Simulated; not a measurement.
# Ho2Ir4, a composed functional: a self-consistent calculation at fixed positions

Program: an electronic-structure code (development build), plane waves with its own PAW datasets. The cell matches entry 1523599 of the Crystallography Open Database, at 1.042 times its volume per atom.

## Input

Lengths are in Å, energies in eV and positions fractional. Keys for the starting density, mixing and convergence are left out.

```yaml
crystal:
  lattice:
    - [0.0, 3.80369146, 3.80369146]
    - [3.80369146, 0.0, 3.80369146]
    - [3.80369146, 3.80369146, 0.0]
  atoms:
    - { symbol: Ho, position: [0.0, 0.0, 0.0], spin: 4.0 }
    - { symbol: Ho, position: [0.25, 0.25, 0.25], spin: 4.0 }
    - { symbol: Ir, position: [0.625, 0.625, 0.625], spin: 1.0 }
    - { symbol: Ir, position: [0.125, 0.625, 0.625], spin: 1.0 }
    - { symbol: Ir, position: [0.625, 0.625, 0.125], spin: 1.0 }
    - { symbol: Ir, position: [0.625, 0.125, 0.625], spin: 1.0 }
kpoints:
  mp_grid: { grid: [4, 4, 4], shift: [0.0, 0.0, 0.0] }
magnetization:
  spin_polarized: true
scf:
  occupations: { method: fermi_dirac }
hamiltonian:
  pseudopotentials: { kind: paw }
  xc:
    exchange: { pbe: { weight: 1.0, kappa: 0.783, mu: 0.2323 } }
    correlation: { lyp: 1.0 }
basis:
  ecutwfc: 420
```

## Result

- Free energy: -70415.2181 eV per cell, -11735.8697 eV per atom (its zero depends on the PAW datasets)
- Energy extrapolated to zero smearing: -70415.0843 eV per cell
- Valence electrons: 110
- k-points at the start of the run: 36 (the crystal's symmetry wasn't imposed)
- Spin: collinear
- Total spin moment of the cell: about 7.4 μB

Electrons near each atom are the smooth valence density's integral over a sphere (radii in Å: Ho 1.40, Ir 1.40). The spheres may overlap, only waves up to 11 Å⁻¹ are summed, and the values aren't ionic charges. The spin moments are the program's own, from other spheres that don't overlap.

| Atom | Electrons | Spin moment, μB |
|---|---|---|
| Ho 1 | 18.95 | 3.66 |
| Ho 2 | 18.95 | 3.66 |
| Ir 3 | 16.11 | 0.01 |
| Ir 4 | 16.11 | 0.01 |
| Ir 5 | 16.11 | 0.01 |
| Ir 6 | 16.11 | 0.01 |

Long-wave Fourier components of the smooth valence density, as its integral over the cell times exp(-iG·r), in electrons:

| h k l | d, Å | Re | Im |
|---|---|---|---|
| 0 1 0 | 4.392 | -1.94 | 1.94 |
| 1 0 0 | 4.392 | -1.94 | 1.94 |
| 1 1 1 | 4.392 | -1.94 | -1.94 |
| 0 0 1 | 4.392 | -1.94 | 1.94 |
| 1 1 2 | 2.690 | 24.7 | 0.00 |
| 1 -1 0 | 2.690 | 24.7 | 0.00 |
| 0 1 -1 | 2.690 | 24.7 | 0.00 |
| 1 0 -1 | 2.690 | 24.7 | 0.00 |
| 1 2 1 | 2.690 | 24.7 | 0.00 |
| 2 1 1 | 2.690 | 24.7 | 0.00 |
| 0 1 2 | 2.294 | 21.0 | 21.0 |
| 0 2 1 | 2.294 | 21.0 | 21.0 |
| 1 0 2 | 2.294 | 21.0 | 21.0 |
| 1 2 0 | 2.294 | 21.0 | 21.0 |

This state isn't known to be the ground state. An open f shell has many self-consistent states, and a run often ends in a higher one.
